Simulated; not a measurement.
# Cs2Tm2Bi2Se6, r2SCAN: a self-consistent calculation at fixed positions

Program: an electronic-structure code (development build), plane waves with its own PAW datasets. The cell is a known structure type with other elements put in, at an estimated volume. It was generated, and needn't be a real material.

## Input

Lengths are in Å, energies in eV and positions fractional. Keys for the starting density, mixing and convergence are left out.

```yaml
crystal:
  lattice:
    - [4.279407, 0.0, 0.0]
    - [2.139704, -7.911283, 0.0]
    - [0.0, 0.0, -11.104097]
  atoms:
    - { symbol: Cs, position: [0.74314, 0.51372, 0.75] }
    - { symbol: Cs, position: [0.25686, 0.48628, 0.25] }
    - { symbol: Tm, position: [0.0, 0.0, 0.0] }
    - { symbol: Tm, position: [0.0, 0.0, 0.5] }
    - { symbol: Bi, position: [0.45454, 0.09092, 0.75] }
    - { symbol: Bi, position: [0.54546, 0.90908, 0.25] }
    - { symbol: Se, position: [0.37724, 0.24552, 0.95436] }
    - { symbol: Se, position: [0.62276, 0.75448, 0.45436] }
    - { symbol: Se, position: [0.62276, 0.75448, 0.04564] }
    - { symbol: Se, position: [0.37724, 0.24552, 0.54564] }
    - { symbol: Se, position: [0.06078, 0.87844, 0.75] }
    - { symbol: Se, position: [0.93922, 0.12156, 0.25] }
kpoints:
  mp_grid: { grid: [4, 3, 2], shift: [0.5, 0.0, 0.0] }
magnetization:
  spin_polarized: false
scf:
  occupations: { method: fermi_dirac }
  lower_state_search: standard
hamiltonian:
  pseudopotentials: { kind: paw }
  xc: r2scan
basis:
  ecutwfc: 500
```

## Result

- Free energy: -94919.9397 eV per cell, -7909.9950 eV per atom (its zero depends on the PAW datasets)
- Energy extrapolated to zero smearing: -94919.6481 eV per cell
- Valence electrons: 190
- k-points at the start of the run: 12
- Spin: not polarised

Electrons near each atom are the smooth valence density's integral over a sphere (radii in Å: Cs 1.40, Tm 1.40, Bi 1.40, Se 1.40). The spheres may overlap, only waves up to 11 Å⁻¹ are summed, and the values aren't ionic charges.

| Atom | Electrons |
|---|---|
| Cs 1 | 6.72 |
| Cs 2 | 6.72 |
| Tm 3 | 20.87 |
| Tm 4 | 20.87 |
| Bi 5 | 12.98 |
| Bi 6 | 12.98 |
| Se 7 | 15.14 |
| Se 8 | 15.14 |
| Se 9 | 15.14 |
| Se 10 | 15.14 |
| Se 11 | 15.17 |
| Se 12 | 15.17 |

Long-wave Fourier components of the smooth valence density, as its integral over the cell times exp(-iG·r), in electrons:

| h k l | d, Å | Re | Im |
|---|---|---|---|
| 0 1 0 | 7.911 | 73.8 | 0.00 |
| 0 1 1 | 6.443 | 8.83 | 0.00 |
| 0 1 -1 | 6.443 | -8.83 | 0.00 |
| 0 0 2 | 5.552 | 23.3 | 0.00 |
| 0 1 2 | 4.545 | 12.0 | 0.00 |
| 0 1 -2 | 4.545 | 12.0 | 0.00 |
| 1 0 0 | 4.131 | 3.23 | 0.00 |
| 1 1 0 | 4.131 | 3.23 | 0.00 |
| 0 2 0 | 3.956 | 3.71 | 0.00 |
| 1 0 1 | 3.872 | 15.9 | 0.00 |
| 1 0 -1 | 3.872 | -15.9 | 0.00 |
| 1 1 1 | 3.872 | -15.9 | 0.00 |
| 1 1 -1 | 3.872 | 15.9 | 0.00 |
| 0 2 1 | 3.726 | -5.14 | 0.00 |

This state isn't known to be the ground state.
